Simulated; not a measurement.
# Ir2Li2Ga4, a composed functional: a self-consistent calculation at fixed positions

Program: an electronic-structure code (development build), plane waves with its own PAW datasets. The cell is strained, with displaced atoms. It was generated, and needn't be a real material.

## Input

Lengths are in Å, energies in eV and positions fractional. Keys for the starting density, mixing and convergence are left out.

```yaml
crystal:
  lattice:
    - [-2.972136, 5.940481, 2.967157]
    - [2.970483, -0.004495, 2.974493]
    - [2.972181, 2.973359, -0.006193]
  atoms:
    - { symbol: Ir, position: [0.989764, 0.016899, 0.00488] }
    - { symbol: Ir, position: [0.502063, 0.489607, 0.008091] }
    - { symbol: Li, position: [0.258949, 0.773147, 0.458178] }
    - { symbol: Li, position: [0.735119, 0.240179, 0.505677] }
    - { symbol: Ga, position: [0.106728, 0.339042, 0.280008] }
    - { symbol: Ga, position: [0.623957, 0.877425, 0.227993] }
    - { symbol: Ga, position: [0.385652, 0.119428, 0.747251] }
    - { symbol: Ga, position: [0.869304, 0.651717, 0.716589] }
kpoints:
  mp_grid: { grid: [3, 5, 5], shift: [0.5, 0.5, 0.0] }
magnetization:
  spin_polarized: false
scf:
  occupations: { method: cold, width: 0.1202 }
  lower_state_search: "off"
hamiltonian:
  pseudopotentials: { kind: paw }
  xc: { exchange: pbe, correlation: pbe }
basis:
  ecutwfc: 420
```

## Result

- Free energy: -39415.2781 eV per cell, -4926.9098 eV per atom (its zero depends on the PAW datasets)
- Energy extrapolated to zero smearing: -39415.2773 eV per cell
- Valence electrons: 92
- k-points at the start of the run: 38
- Spin: not polarised

Electrons near each atom are the smooth valence density's integral over a sphere (radii in Å: Ir 1.40, Li 1.40, Ga 1.40). The spheres may overlap, only waves up to 11 Å⁻¹ are summed, and the values aren't ionic charges.

| Atom | Electrons |
|---|---|
| Ir 1 | 16.31 |
| Ir 2 | 16.32 |
| Li 3 | 3.25 |
| Li 4 | 3.41 |
| Ga 5 | 12.42 |
| Ga 6 | 12.50 |
| Ga 7 | 12.41 |
| Ga 8 | 12.48 |

Long-wave Fourier components of the smooth valence density, as its integral over the cell times exp(-iG·r), in electrons:

| h k l | d, Å | Re | Im |
|---|---|---|---|
| 1 0 0 | 6.861 | -0.43 | 3.03 |
| 0 1 0 | 3.591 | 3.78 | -2.21 |
| 1 0 1 | 3.590 | -3.73 | 0.32 |
| 0 1 1 | 3.583 | 0.56 | -1.04 |
| 0 0 1 | 3.439 | 15.9 | -1.36 |
| 1 -1 0 | 3.436 | 20.1 | 0.98 |
| 2 0 0 | 3.430 | 21.4 | 1.15 |
| 1 1 1 | 3.429 | 16.3 | -1.37 |
| 1 1 0 | 2.976 | -12.0 | -1.46 |
| 2 0 1 | 2.973 | -12.1 | -2.43 |
| 1 -1 -1 | 2.972 | -12.6 | 3.02 |
| 1 0 -1 | 2.732 | -2.71 | 2.38 |
| 2 -1 0 | 2.728 | 2.50 | 5.38 |
| 2 1 1 | 2.725 | 0.61 | 1.91 |

This state isn't known to be the ground state.
